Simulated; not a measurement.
# GaHGeCaAuTe2, PBEsol: a self-consistent calculation at fixed positions

Program: an electronic-structure code (development build), plane waves with its own PAW datasets. The cell is a stack of two films. It was generated, and needn't be a real material.

## Input

Lengths are in Å, energies in eV and positions fractional. Keys for the starting density, mixing and convergence are left out.

```yaml
crystal:
  lattice:
    - [4.3434, 0.094684, 0.03409]
    - [-0.109101, -4.995173, 0.012926]
    - [0.062618, -0.020606, 7.769825]
  atoms:
    - { symbol: Ga, position: [0.710367, 0.793261, 0.365744] }
    - { symbol: H, position: [0.699053, 0.150162, 0.358544] }
    - { symbol: Ge, position: [0.198792, 0.645342, 0.230968] }
    - { symbol: Ca, position: [0.67484, 0.235676, 0.069143] }
    - { symbol: Au, position: [0.923134, 0.145181, 0.566385] }
    - { symbol: Te, position: [0.405386, 0.84222, 0.747899] }
    - { symbol: Te, position: [0.873688, 0.379965, 0.842478] }
kpoints:
  mp_grid: { grid: [4, 4, 3], shift: [0.5, 0.0, 0.5] }
magnetization:
  spin_polarized: false
scf:
  occupations: { method: gaussian, width: 0.0254 }
  lower_state_search: "off"
hamiltonian:
  pseudopotentials: { kind: paw }
  xc: pbesol
basis:
  ecutwfc: 420
```

## Result

- Free energy: -36610.6891 eV per cell, -5230.0984 eV per atom (its zero depends on the PAW datasets)
- Energy extrapolated to zero smearing: -36610.6884 eV per cell
- Valence electrons: 89
- k-points at the start of the run: 24
- Spin: not polarised

Electrons near each atom are the smooth valence density's integral over a sphere (radii in Å: Ga 1.40, H 0.66, Ge 1.40, Ca 1.40, Au 1.40, Te 1.40). The spheres may overlap, only waves up to 11 Å⁻¹ are summed, and the values aren't ionic charges.

| Atom | Electrons |
|---|---|
| Ga 1 | 12.13 |
| H 2 | 0.63 |
| Ge 3 | 12.75 |
| Ca 4 | 9.20 |
| Au 5 | 17.96 |
| Te 6 | 13.95 |
| Te 7 | 14.63 |

Long-wave Fourier components of the smooth valence density, as its integral over the cell times exp(-iG·r), in electrons:

| h k l | d, Å | Re | Im |
|---|---|---|---|
| 0 0 1 | 7.769 | -7.29 | 7.31 |
| 0 1 0 | 4.992 | 4.11 | 1.23 |
| 1 0 0 | 4.340 | 9.14 | 15.4 |
| 0 1 1 | 4.210 | -0.89 | 1.30 |
| 0 1 -1 | 4.189 | -30.0 | -12.7 |
| 0 0 2 | 3.885 | -13.9 | 2.93 |
| 1 0 1 | 3.815 | -10.3 | -1.96 |
| 1 0 -1 | 3.763 | -4.37 | -6.38 |
| 1 -1 0 | 3.348 | -25.2 | 22.1 |
| 1 1 0 | 3.207 | 12.8 | -12.7 |
| 1 -1 1 | 3.084 | -20.3 | -25.7 |
| 0 1 2 | 3.074 | -3.34 | -31.9 |
| 1 -1 -1 | 3.065 | -15.7 | -5.63 |
| 0 1 -2 | 3.057 | 19.5 | -15.8 |

This state isn't known to be the ground state.
